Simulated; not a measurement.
# Bi2Cl4Cu2S2, PBE: a self-consistent calculation at fixed positions

Program: an electronic-structure code (development build), plane waves with its own PAW datasets. The cell is strained, with displaced atoms. It was generated, and needn't be a real material.

## Input

Lengths are in Å, energies in eV and positions fractional. Keys for the starting density, mixing and convergence are left out.

```yaml
crystal:
  lattice:
    - [4.088478, -0.131744, -0.09287]
    - [2.256444, -6.357871, 0.186293]
    - [0.201159, 0.312961, -8.686515]
  atoms:
    - { symbol: Bi, position: [0.35393, 0.41413, 0.744112] }
    - { symbol: Bi, position: [0.716059, 0.617364, 0.254574] }
    - { symbol: Cl, position: [0.435988, 0.268081, 0.424731] }
    - { symbol: Cl, position: [0.68049, 0.672689, 0.942925] }
    - { symbol: Cl, position: [0.695562, 0.726131, 0.544753] }
    - { symbol: Cl, position: [0.373978, 0.284692, 0.085089] }
    - { symbol: Cu, position: [0.013782, 0.03234, 0.475221] }
    - { symbol: Cu, position: [0.955085, 0.000798, 0.980271] }
    - { symbol: S, position: [0.980386, 0.089124, 0.746407] }
    - { symbol: S, position: [0.076376, 0.87002, 0.218877] }
kpoints:
  mp_grid: { grid: [5, 3, 2], shift: [0.0, 0.0, 0.5] }
magnetization:
  spin_polarized: false
scf:
  occupations: { method: gaussian, width: 0.1211 }
  lower_state_search: "off"
hamiltonian:
  pseudopotentials: { kind: paw }
  xc: pbe
basis:
  ecutwfc: 420
```

## Result

- Free energy: -44170.2985 eV per cell, -4417.0298 eV per atom (its zero depends on the PAW datasets)
- Energy extrapolated to zero smearing: -44170.2985 eV per cell
- Valence electrons: 108
- k-points at the start of the run: 15
- Spin: not polarised

Electrons near each atom are the smooth valence density's integral over a sphere (radii in Å: Bi 1.40, Cl 1.28, Cu 1.40, S 1.32). The spheres may overlap, only waves up to 11 Å⁻¹ are summed, and the values aren't ionic charges.

| Atom | Electrons |
|---|---|
| Bi 1 | 12.49 |
| Bi 2 | 12.66 |
| Cl 3 | 6.20 |
| Cl 4 | 6.20 |
| Cl 5 | 6.20 |
| Cl 6 | 6.18 |
| Cu 7 | 18.39 |
| Cu 8 | 18.51 |
| S 9 | 5.34 |
| S 10 | 5.40 |

Long-wave Fourier components of the smooth valence density, as its integral over the cell times exp(-iG·r), in electrons:

| h k l | d, Å | Re | Im |
|---|---|---|---|
| 0 0 1 | 8.661 | -0.20 | -2.67 |
| 0 1 0 | 6.269 | 17.1 | -1.33 |
| 0 1 -1 | 5.270 | -11.0 | 4.79 |
| 0 1 1 | 4.906 | 9.40 | 2.33 |
| 0 0 2 | 4.331 | 16.5 | 7.48 |
| 1 1 0 | 3.958 | 23.1 | 3.20 |
| 1 0 0 | 3.802 | 19.2 | 6.99 |
| 0 1 -2 | 3.695 | 36.2 | -10.3 |
| 1 1 1 | 3.634 | -9.26 | 11.8 |
| 1 0 1 | 3.574 | 9.51 | 2.45 |
| 1 1 -1 | 3.568 | 11.2 | 2.10 |
| 0 1 2 | 3.444 | 36.6 | 4.09 |
| 1 0 -1 | 3.396 | -7.58 | 5.36 |
| 0 2 0 | 3.134 | 21.5 | -8.49 |

This state isn't known to be the ground state.
